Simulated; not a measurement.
# Ba2Ag4S4, PBEsol: a self-consistent calculation at fixed positions

Program: an electronic-structure code (development build), plane waves with its own PAW datasets. The cell is a known structure type with other elements put in, at an estimated volume. It was generated, and needn't be a real material.

## Input

Lengths are in Å, energies in eV and positions fractional. Keys for the starting density, mixing and convergence are left out.

```yaml
crystal:
  lattice:
    - [0.0, 6.485009, 0.0]
    - [6.485009, 0.0, 0.0]
    - [3.242505, 3.242505, -6.488947]
  atoms:
    - { symbol: Ba, position: [0.375, 0.625, 0.75] }
    - { symbol: Ba, position: [0.625, 0.375, 0.25] }
    - { symbol: Ag, position: [0.0, 0.5, 0.5] }
    - { symbol: Ag, position: [0.5, 0.0, 0.0] }
    - { symbol: Ag, position: [0.0, 0.0, 0.5] }
    - { symbol: Ag, position: [0.0, 0.0, 0.0] }
    - { symbol: S, position: [0.1303, 0.3803, 0.2394] }
    - { symbol: S, position: [0.3803, 0.1303, 0.7394] }
    - { symbol: S, position: [0.8697, 0.6197, 0.7606] }
    - { symbol: S, position: [0.6197, 0.8697, 0.2606] }
kpoints:
  mp_grid: { grid: [3, 3, 3], shift: [0.0, 0.0, 0.5] }
magnetization:
  spin_polarized: false
scf:
  occupations: { method: cold, width: 0.0667 }
  lower_state_search: "off"
hamiltonian:
  pseudopotentials: { kind: paw }
  xc: pbesol
basis:
  ecutwfc: 420
```

## Result

- Free energy: -45362.6794 eV per cell, -4536.2679 eV per atom (its zero depends on the PAW datasets)
- Energy extrapolated to zero smearing: -45362.6794 eV per cell
- Valence electrons: 120
- k-points at the start of the run: 6
- Spin: not polarised

Electrons near each atom are the smooth valence density's integral over a sphere (radii in Å: Ba 1.40, Ag 1.40, S 1.32). The spheres may overlap, only waves up to 11 Å⁻¹ are summed, and the values aren't ionic charges.

| Atom | Electrons |
|---|---|
| Ba 1 | 7.33 |
| Ba 2 | 7.33 |
| Ag 3 | 18.12 |
| Ag 4 | 18.12 |
| Ag 5 | 18.12 |
| Ag 6 | 18.12 |
| S 7 | 5.40 |
| S 8 | 5.40 |
| S 9 | 5.40 |
| S 10 | 5.40 |

Long-wave Fourier components of the smooth valence density, as the integral over the cell of the density times exp(-iG·r), in electrons:

| h k l | d, Å | Re | Im |
|---|---|---|---|
| 0 1 0 | 5.801 | 23.2 | 0.00 |
| 1 0 0 | 5.801 | 23.2 | 0.00 |
| 0 1 1 | 5.801 | 23.2 | 0.00 |
| 1 0 1 | 5.801 | -23.2 | 0.00 |
| 1 1 0 | 3.745 | -4.79 | 0.00 |
| 1 1 2 | 3.745 | 4.79 | 0.00 |
| 1 -1 1 | 3.745 | 4.79 | 0.00 |
| 1 -1 -1 | 3.745 | -4.79 | 0.00 |
| 0 1 2 | 3.599 | 33.6 | 0.00 |
| 0 1 -1 | 3.599 | 33.6 | 0.00 |
| 1 0 2 | 3.599 | 33.6 | 0.00 |
| 1 0 -1 | 3.599 | -33.6 | 0.00 |
| 0 0 2 | 3.244 | 33.3 | 0.00 |
| 0 2 1 | 3.243 | 19.7 | 0.00 |

This state isn't known to be the ground state.
